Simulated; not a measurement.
# ThHg3, r2SCAN: a self-consistent calculation at fixed positions

Program: an electronic-structure code (development build), plane waves with its own PAW datasets. The cell is a known structure type with other elements put in, then strained and with its atoms displaced. It was generated, and needn't be a real material.

## Input

Lengths are in Å, energies in eV and positions fractional. Keys for the starting density, mixing and convergence are left out.

```yaml
crystal:
  lattice:
    - [4.620067, -0.005939, -0.016102]
    - [-0.005939, 4.702096, 0.022803]
    - [-0.016102, 0.022803, 4.670405]
  atoms:
    - { symbol: Th, position: [0.955261, 0.975002, 0.953694] }
    - { symbol: Hg, position: [0.957166, 0.526079, 0.419791] }
    - { symbol: Hg, position: [0.467141, 0.951723, 0.497768] }
    - { symbol: Hg, position: [0.473063, 0.528155, 0.036655] }
kpoints:
  mp_grid: { grid: [4, 4, 4], shift: [0.5, 0.5, 0.5] }
magnetization:
  spin_polarized: false
scf:
  occupations: { method: fermi_dirac, width: 0.1036 }
  lower_state_search: "off"
hamiltonian:
  pseudopotentials: { kind: paw }
  xc: r2scan
basis:
  ecutwfc: 500
```

## Result

- Free energy: -54728.6026 eV per cell, -13682.1506 eV per atom (its zero depends on the PAW datasets)
- Energy extrapolated to zero smearing: -54728.5647 eV per cell
- Valence electrons: 72
- k-points at the start of the run: 32
- Spin: not polarised

Electrons near each atom are the smooth valence density's integral over a sphere (radii in Å: Th 1.40, Hg 1.40). The spheres may overlap, only waves up to 11 Å⁻¹ are summed, and the values aren't ionic charges.

| Atom | Electrons |
|---|---|
| Th 1 | 8.44 |
| Hg 2 | 18.70 |
| Hg 3 | 18.69 |
| Hg 4 | 18.70 |

Long-wave Fourier components of the smooth valence density, as the integral over the cell of the density times exp(-iG·r), in electrons:

| h k l | d, Å | Re | Im |
|---|---|---|---|
| 0 1 0 | 4.702 | -9.49 | 11.5 |
| 0 0 1 | 4.670 | -7.86 | -9.71 |
| 1 0 0 | 4.620 | -9.46 | 0.21 |
| 0 1 1 | 3.330 | -8.54 | 7.66 |
| 1 -1 0 | 3.300 | -8.58 | 0.71 |
| 0 1 -1 | 3.297 | -11.4 | -13.4 |
| 1 0 -1 | 3.296 | -7.89 | 0.50 |
| 1 1 0 | 3.291 | -7.72 | -6.15 |
| 1 0 1 | 3.273 | -6.23 | -3.30 |
| 1 -1 -1 | 2.710 | 35.1 | 3.67 |
| 1 1 1 | 2.693 | 32.2 | 11.3 |
| 1 1 -1 | 2.688 | 34.1 | 3.87 |
| 1 -1 1 | 2.680 | 31.6 | 10.6 |
| 0 2 0 | 2.351 | 28.2 | -0.30 |

This state isn't known to be the ground state.
